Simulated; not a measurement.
# NP, r2SCAN50: a self-consistent calculation at fixed positions

Program: an electronic-structure code (development build), plane waves with its own PAW datasets. The cell is a known structure type with other elements put in, at an estimated volume, with no exact symmetry. It was generated, and needn't be a real material.

## Input

Lengths are in Å, energies in eV and positions fractional. Keys for the starting density, mixing and convergence are left out.

```yaml
crystal:
  lattice:
    - [0.01326702, 2.30842264, 2.26589398]
    - [2.26074003, 0.05096727, 2.22819373]
    - [2.22126957, 2.23125193, 0.09043773]
  atoms:
    - { symbol: "N", position: [0.973127, 0.89169, 0.04466] }
    - { symbol: P, position: [0.503708, 0.467399, 0.541576] }
kpoints:
  mp_grid: { grid: [4, 4, 5], shift: [0, 0, 0] }
magnetization:
  spin_polarized: false
scf:
  occupations: { method: fermi_dirac }
hamiltonian:
  pseudopotentials: { kind: paw }
  xc: r2scan50
basis:
  ecutwfc: 500
```

## Result

The hybrid ran on the mesh above. Its free energy and density were then corrected to a 7×7×7 mesh, by adding the change that an r2SCAN run showed between the two meshes.

- Free energy: -1139.9978 eV per cell, -569.9989 eV per atom (its zero depends on the PAW datasets)
- Valence electrons: 10
- k-points at the start of the run: 42
- Spin: not polarised

Electrons near each atom are the smooth valence density's integral over a sphere (radii in Å: N 1.02, P 1.39). The spheres may overlap, only waves up to 11 Å⁻¹ are summed, and the values aren't ionic charges.

| Atom | Electrons |
|---|---|
| N 1 | 4.80 |
| P 2 | 4.47 |

Long-wave Fourier components of the smooth valence density, as its integral over the cell times exp(-iG·r), in electrons:

| h k l | d, Å | Re | Im |
|---|---|---|---|
| 1 1 1 | 2.631 | 1.40 | 1.57 |
| 1 0 0 | 2.609 | 1.81 | 0.50 |
| 0 1 0 | 2.551 | 1.25 | 1.53 |
| 0 0 1 | 2.491 | 1.76 | -0.54 |
| 1 0 1 | 2.241 | 3.05 | -0.41 |
| 0 1 1 | 2.234 | 2.87 | 1.01 |
| 1 1 0 | 2.199 | 2.10 | 2.01 |
| 2 1 1 | 1.617 | 0.80 | 0.87 |
| 1 -1 0 | 1.592 | 0.94 | -0.57 |
| 1 2 1 | 1.586 | 0.21 | 1.10 |
| 1 1 2 | 1.572 | 0.97 | 0.39 |
| 1 0 -1 | 1.548 | 0.84 | 0.44 |
| 0 1 -1 | 1.526 | 0.45 | 0.79 |
| 2 0 1 | 1.373 | 0.86 | -0.05 |

This state isn't known to be the ground state.
